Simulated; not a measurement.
# Co2F6Na2, PBE +U: a self-consistent calculation at fixed positions

Program: an electronic-structure code (development build), plane waves with its own PAW datasets. The cell is a known structure type with other elements put in, at an estimated volume. It was generated, and needn't be a real material.

## Input

Lengths are in Å, energies in eV and positions fractional. Keys for the starting density, mixing and convergence are left out.

```yaml
crystal:
  lattice:
    - [4.21260706, 0.0, 0.0]
    - [0.0, 4.21260706, 0.0]
    - [0.0, 0.0, 8.42521413]
  symmetry: { detect: false, time_reversal: true }
  atoms:
    - { symbol: Co, position: [0.0, 0.0, 0.0], spin: 3.0 }
    - { symbol: Co, position: [0.0, 0.0, 0.5], spin: -3.0 }
    - { symbol: F, position: [0.5, 0.0, 0.0] }
    - { symbol: F, position: [0.5, 0.0, 0.5] }
    - { symbol: F, position: [0.0, 0.5, 0.0] }
    - { symbol: F, position: [0.0, 0.5, 0.5] }
    - { symbol: F, position: [0.0, 0.0, 0.25] }
    - { symbol: F, position: [0.0, 0.0, 0.75] }
    - { symbol: Na, position: [0.5, 0.5, 0.25] }
    - { symbol: Na, position: [0.5, 0.5, 0.75] }
kpoints:
  mp_grid: { grid: [4, 4, 2], shift: [0.0, 0.0, 0.0] }
magnetization:
  spin_polarized: true
scf:
  occupations: { method: fermi_dirac }
hamiltonian:
  pseudopotentials: { kind: paw }
  xc: pbe
  hubbard:
    projectors: all-electron-ortho-atomic
    sites: [{ species: Co, l: d, u_eff: 1.79 }]
basis:
  ecutwfc: 420
```

## Result

- Free energy: -18078.5084 eV per cell, -1807.8508 eV per atom (its zero depends on the PAW datasets)
- Energy extrapolated to zero smearing: -18078.5083 eV per cell
- Valence electrons: 94
- k-points at the start of the run: 20
- Spin: collinear
- Total spin moment of the cell: about 0.0 μB

Electrons near each atom are the smooth valence density's integral over a sphere (radii in Å: Co 1.39, F 0.96, Na 1.40). The spheres may overlap, only waves up to 11 Å⁻¹ are summed, and the values aren't ionic charges. The spin moments are the program's own, from other spheres that don't overlap.

| Atom | Electrons | Spin moment, μB |
|---|---|---|
| Co 1 | 16.15 | 2.62 |
| Co 2 | 16.15 | -2.62 |
| F 3 | 6.69 | 0.06 |
| F 4 | 6.69 | -0.06 |
| F 5 | 6.68 | 0.06 |
| F 6 | 6.68 | -0.06 |
| F 7 | 6.68 | 0.00 |
| F 8 | 6.68 | 0.00 |
| Na 9 | 8.07 | 0.00 |
| Na 10 | 8.07 | 0.00 |

Long-wave Fourier components of the smooth valence density, as the integral over the cell of the density times exp(-iG·r), in electrons:

| h k l | d, Å | Re | Im |
|---|---|---|---|
| 0 0 2 | 4.213 | 26.0 | 0.00 |
| 0 1 0 | 4.213 | 26.0 | 0.00 |
| 1 0 0 | 4.213 | 26.0 | 0.00 |
| 1 0 1 | 3.768 | 0.03 | 0.00 |
| 1 0 -1 | 3.768 | -0.03 | 0.00 |
| 0 1 2 | 2.979 | 26.8 | 0.00 |
| 0 1 -2 | 2.979 | 26.9 | 0.00 |
| 1 0 2 | 2.979 | 26.9 | 0.00 |
| 1 0 -2 | 2.979 | 26.9 | 0.00 |
| 1 1 0 | 2.979 | 26.9 | 0.00 |
| 1 -1 0 | 2.979 | 26.9 | 0.00 |
| 1 1 1 | 2.808 | -0.04 | 0.00 |
| 1 1 -1 | 2.808 | -0.05 | 0.00 |
| 1 -1 1 | 2.808 | 0.05 | 0.00 |

This state isn't known to be the ground state.
